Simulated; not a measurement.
# Ba4Au8S8, r2SCAN: a self-consistent calculation at fixed positions

Program: an electronic-structure code (development build), plane waves with its own PAW datasets. The cell is strained, with displaced atoms. It was generated, and needn't be a real material.

## Input

Lengths are in Å, energies in eV and positions fractional. Keys for the starting density, mixing and convergence are left out.

```yaml
crystal:
  lattice:
    - [-3.175128, 9.632138, 6.432545]
    - [6.420333, 0.01635, 0.010507]
    - [3.207828, 3.230221, -6.445451]
  atoms:
    - { symbol: Ba, position: [0.190933, 0.63836, 0.940281] }
    - { symbol: Ba, position: [0.684705, 0.629949, 0.442894] }
    - { symbol: Ba, position: [0.314076, 0.378486, 0.568106] }
    - { symbol: Ba, position: [0.801224, 0.385348, 0.066484] }
    - { symbol: Au, position: [0.003412, 0.517738, 0.49352] }
    - { symbol: Au, position: [0.49997, 0.488807, 0.995862] }
    - { symbol: Au, position: [0.248836, 0.989156, 0.244936] }
    - { symbol: Au, position: [0.745794, 0.993108, 0.747227] }
    - { symbol: Au, position: [0.010424, 0.011562, 0.494175] }
    - { symbol: Au, position: [0.505174, 0.999497, 0.005221] }
    - { symbol: Au, position: [0.011428, 0.991087, 0.997836] }
    - { symbol: Au, position: [0.49595, 0.011493, 0.492377] }
    - { symbol: S, position: [0.071624, 0.38471, 0.292175] }
    - { symbol: S, position: [0.558531, 0.362535, 0.802367] }
    - { symbol: S, position: [0.186497, 0.114129, 0.935076] }
    - { symbol: S, position: [0.676232, 0.126841, 0.413895] }
    - { symbol: S, position: [0.445375, 0.600052, 0.194724] }
    - { symbol: S, position: [0.921005, 0.627533, 0.697911] }
    - { symbol: S, position: [0.312825, 0.876405, 0.580208] }
    - { symbol: S, position: [0.797324, 0.861827, 0.086684] }
kpoints:
  mp_grid: { grid: [2, 3, 3], shift: [0.5, 0.5, 0.0] }
magnetization:
  spin_polarized: false
scf:
  occupations: { method: cold, width: 0.1901 }
  lower_state_search: "off"
hamiltonian:
  pseudopotentials: { kind: paw }
  xc: r2scan
total_charge: 1
basis:
  ecutwfc: 500
```

## Result

- Free energy: -136440.9960 eV per cell, -6822.0498 eV per atom (its zero depends on the PAW datasets)
- Energy extrapolated to zero smearing: -136441.0278 eV per cell
- Valence electrons: 239
- k-points at the start of the run: 9
- Spin: not polarised

Electrons near each atom are the smooth valence density's integral over a sphere (radii in Å: Ba 1.40, Au 1.40, S 1.32). The spheres may overlap, only waves up to 11 Å⁻¹ are summed, and the values aren't ionic charges.

| Atom | Electrons |
|---|---|
| Ba 1 | 7.32 |
| Ba 2 | 7.34 |
| Ba 3 | 7.31 |
| Ba 4 | 7.32 |
| Au 5 | 17.75 |
| Au 6 | 17.99 |
| Au 7 | 17.88 |
| Au 8 | 17.76 |
| Au 9 | 17.84 |
| Au 10 | 17.92 |
| Au 11 | 17.92 |
| Au 12 | 17.99 |
| S 13 | 5.42 |
| S 14 | 5.58 |
| S 15 | 5.72 |
| S 16 | 5.50 |
| S 17 | 5.51 |
| S 18 | 5.33 |
| S 19 | 5.45 |
| S 20 | 5.30 |

Long-wave Fourier components of the smooth valence density, as its integral over the cell times exp(-iG·r), in electrons:

| h k l | d, Å | Re | Im |
|---|---|---|---|
| 1 0 0 | 11.501 | -2.83 | -2.22 |
| 0 0 1 | 7.154 | 0.89 | -2.72 |
| 1 0 -1 | 6.447 | -0.80 | 0.92 |
| 1 0 1 | 5.760 | -44.4 | -0.62 |
| 0 1 0 | 5.755 | 45.9 | 2.04 |
| 2 0 0 | 5.750 | 44.5 | -8.26 |
| 1 -1 -1 | 5.740 | 43.8 | -4.47 |
| 0 1 1 | 5.615 | 0.02 | -0.06 |
| 1 -1 0 | 5.601 | 0.50 | -7.78 |
| 1 1 0 | 4.787 | -0.28 | 2.37 |
| 2 0 -1 | 4.784 | 0.74 | -0.72 |
| 2 -1 -1 | 4.761 | -1.82 | -2.88 |
| 1 1 1 | 4.555 | 1.88 | -0.38 |
| 2 -1 0 | 4.532 | 0.30 | -1.94 |

This state isn't known to be the ground state.
